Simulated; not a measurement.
# Yb2K2O4H4, a composed functional: a self-consistent calculation at fixed positions

Program: an electronic-structure code (development build), plane waves with its own PAW datasets. The cell is a known structure type with other elements put in, then strained and with its atoms displaced. It was generated, and needn't be a real material.

## Input

Lengths are in Å, energies in eV and positions fractional. Keys for the starting density, mixing and convergence are left out.

```yaml
crystal:
  lattice:
    - [6.465933, 0.048832, 0.018962]
    - [0.027891, 3.672087, -0.016222]
    - [-1.799249, -0.04275, 6.553358]
  atoms:
    - { symbol: Yb, position: [0.286753, 0.240793, 0.112062] }
    - { symbol: Yb, position: [0.719315, 0.755622, 0.89433] }
    - { symbol: K, position: [0.22799, 0.757201, 0.424027] }
    - { symbol: K, position: [0.777047, 0.247454, 0.574455] }
    - { symbol: O, position: [0.102526, 0.744044, 0.909534] }
    - { symbol: O, position: [0.893604, 0.238014, 0.091868] }
    - { symbol: H, position: [0.134442, 0.762534, 0.762141] }
    - { symbol: H, position: [0.868195, 0.239733, 0.236392] }
    - { symbol: O, position: [0.537238, 0.755865, 0.164956] }
    - { symbol: O, position: [0.462962, 0.255515, 0.841454] }
    - { symbol: H, position: [0.64401, 0.76249, 0.29927] }
    - { symbol: H, position: [0.345156, 0.245231, 0.695874] }
kpoints:
  mp_grid: { grid: [3, 5, 3], shift: [0.5, 0.0, 0.0] }
magnetization:
  spin_polarized: false
scf:
  occupations: { method: fermi_dirac, width: 0.0637 }
  lower_state_search: standard
hamiltonian:
  pseudopotentials: { kind: paw }
  xc: { exchange: r2scan, correlation: pbe }
basis:
  ecutwfc: 500
```

## Result

- Free energy: -33034.5893 eV per cell, -2752.8824 eV per atom (its zero depends on the PAW datasets)
- Energy extrapolated to zero smearing: -33034.5538 eV per cell
- Valence electrons: 94
- k-points at the start of the run: 23
- Spin: not polarised

Electrons near each atom are the smooth valence density's integral over a sphere (radii in Å: Yb 1.40, K 1.40, O 0.95, H 0.66). The spheres may overlap, only waves up to 11 Å⁻¹ are summed, and the values aren't ionic charges.

| Atom | Electrons |
|---|---|
| Yb 1 | 22.15 |
| Yb 2 | 22.15 |
| K 3 | 7.98 |
| K 4 | 7.97 |
| O 5 | 5.79 |
| O 6 | 5.82 |
| H 7 | 0.84 |
| H 8 | 0.91 |
| O 9 | 5.87 |
| O 10 | 5.78 |
| H 11 | 1.03 |
| H 12 | 0.84 |

Long-wave Fourier components of the smooth valence density, as its integral over the cell times exp(-iG·r), in electrons:

| h k l | d, Å | Re | Im |
|---|---|---|---|
| 0 0 1 | 6.558 | 35.3 | -0.89 |
| 1 0 0 | 6.240 | -8.70 | 0.18 |
| 1 0 -1 | 5.261 | 17.1 | -0.15 |
| 1 0 1 | 4.025 | -27.5 | 1.48 |
| 0 1 0 | 3.672 | 2.41 | 0.00 |
| 0 0 2 | 3.279 | 11.1 | -0.15 |
| 1 0 -2 | 3.278 | 24.2 | 0.94 |
| 0 1 -1 | 3.216 | 15.1 | 1.33 |
| 0 1 1 | 3.192 | -12.9 | -0.57 |
| 1 1 0 | 3.182 | -19.8 | 0.40 |
| 2 0 -1 | 3.156 | -17.5 | 0.37 |
| 1 -1 0 | 3.148 | 19.4 | -0.60 |
| 2 0 0 | 3.120 | -30.3 | 1.50 |
| 1 1 -1 | 3.036 | -21.5 | 0.49 |

This state isn't known to be the ground state.
